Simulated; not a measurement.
# SrGa4, r2SCAN: a self-consistent calculation at fixed positions

Program: an electronic-structure code (development build), plane waves with its own PAW datasets. The cell matches entry 1522272 of the Crystallography Open Database, at 0.991 times its volume per atom.

## Input

Lengths are in Å, energies in eV and positions fractional. Keys for the starting density, mixing and convergence are left out.

```yaml
crystal:
  lattice:
    - [0.0, 4.427264, 0.0]
    - [4.427264, 0.0, 0.0]
    - [2.213632, 2.213632, -5.359582]
  atoms:
    - { symbol: Sr, position: [0.0, 0.0, 0.0] }
    - { symbol: Ga, position: [0.38, 0.38, 0.24] }
    - { symbol: Ga, position: [0.62, 0.62, 0.76] }
    - { symbol: Ga, position: [0.75, 0.25, 0.5] }
    - { symbol: Ga, position: [0.25, 0.75, 0.5] }
kpoints:
  mp_grid: { grid: [5, 5, 4], shift: [0.5, 0.5, 0.5] }
magnetization:
  spin_polarized: false
scf:
  occupations: { method: methfessel_paxton, width: 0.0626 }
  lower_state_search: "off"
hamiltonian:
  pseudopotentials: { kind: paw }
  xc: r2scan
basis:
  ecutwfc: 500
```

## Result

- Free energy: -18718.5249 eV per cell, -3743.7050 eV per atom (its zero depends on the PAW datasets)
- Energy extrapolated to zero smearing: -18718.5250 eV per cell
- Valence electrons: 62
- k-points at the start of the run: 30
- Spin: not polarised

Electrons near each atom are the smooth valence density's integral over a sphere (radii in Å: Sr 1.40, Ga 1.40). The spheres may overlap, only waves up to 11 Å⁻¹ are summed, and the values aren't ionic charges.

| Atom | Electrons |
|---|---|
| Sr 1 | 8.01 |
| Ga 2 | 12.18 |
| Ga 3 | 12.18 |
| Ga 4 | 12.10 |
| Ga 5 | 12.10 |

Long-wave Fourier components of the smooth valence density, as its integral over the cell times exp(-iG·r), in electrons:

| h k l | d, Å | Re | Im |
|---|---|---|---|
| 0 0 1 | 5.360 | -13.9 | 0.00 |
| 0 1 0 | 4.092 | -9.18 | 0.00 |
| 0 1 1 | 4.092 | -9.17 | 0.00 |
| 1 0 0 | 4.092 | -9.18 | 0.00 |
| 1 0 1 | 4.092 | -9.17 | 0.00 |
| 1 1 1 | 3.131 | 4.76 | 0.00 |
| 1 -1 0 | 3.131 | 4.72 | 0.00 |
| 0 1 2 | 2.780 | 15.3 | 0.00 |
| 0 1 -1 | 2.780 | 15.3 | 0.00 |
| 1 0 2 | 2.780 | 15.3 | 0.00 |
| 1 0 -1 | 2.780 | 15.3 | 0.00 |
| 1 1 0 | 2.703 | 22.2 | 0.00 |
| 1 1 2 | 2.703 | 22.2 | 0.00 |
| 1 -1 1 | 2.703 | 22.2 | 0.00 |

This state isn't known to be the ground state.
